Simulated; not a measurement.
# ScPd, PBE: a self-consistent calculation at fixed positions

Program: an electronic-structure code (development build), plane waves with its own PAW datasets. The cell is a known structure type with other elements put in, then strained and with its atoms displaced. It was generated, and needn't be a real material.

## Input

Lengths are in Å, energies in eV and positions fractional. Keys for the starting density, mixing and convergence are left out.

```yaml
crystal:
  lattice:
    - [3.323029, -0.014324, 0.013591]
    - [-0.014324, 3.318043, -0.008028]
    - [0.013591, -0.008028, 3.352098]
  atoms:
    - { symbol: Sc, position: [0.469978, 0.520613, 0.550559] }
    - { symbol: Pd, position: [0.963148, 0.902523, 0.927185] }
kpoints:
  mp_grid: { grid: [5, 5, 5], shift: [0.5, 0.5, 0.0] }
magnetization:
  spin_polarized: false
scf:
  occupations: { method: fermi_dirac }
  lower_state_search: "off"
hamiltonian:
  pseudopotentials: { kind: paw }
  xc: pbe
basis:
  ecutwfc: 420
```

## Result

- Free energy: -9109.9260 eV per cell, -4554.9630 eV per atom (its zero depends on the PAW datasets)
- Energy extrapolated to zero smearing: -9109.9024 eV per cell
- Valence electrons: 29
- k-points at the start of the run: 63
- Spin: not polarised

Electrons near each atom are the smooth valence density's integral over a sphere (radii in Å: Sc 1.40, Pd 1.40). The spheres may overlap, only waves up to 11 Å⁻¹ are summed, and the values aren't ionic charges.

| Atom | Electrons |
|---|---|
| Sc 1 | 9.76 |
| Pd 2 | 17.43 |

Long-wave Fourier components of the smooth valence density, as its integral over the cell times exp(-iG·r), in electrons:

| h k l | d, Å | Re | Im |
|---|---|---|---|
| 0 0 1 | 3.352 | 4.80 | 7.80 |
| 1 0 0 | 3.323 | 5.53 | 1.61 |
| 0 1 0 | 3.318 | 3.47 | 8.15 |
| 1 0 1 | 2.369 | 12.1 | 5.23 |
| 0 1 -1 | 2.364 | 14.0 | 2.36 |
| 1 -1 0 | 2.358 | 13.2 | -1.86 |
| 0 1 1 | 2.353 | 8.81 | 5.88 |
| 1 0 -1 | 2.350 | 13.2 | 0.35 |
| 1 1 0 | 2.338 | 10.9 | 7.07 |
| 1 -1 1 | 1.937 | 3.01 | 0.53 |
| 1 -1 -1 | 1.920 | 1.44 | -7.39 |
| 1 1 1 | 1.920 | -1.94 | 7.58 |
| 1 1 -1 | 1.915 | 2.74 | 1.16 |
| 0 0 2 | 1.676 | 5.71 | 2.51 |

This state isn't known to be the ground state.
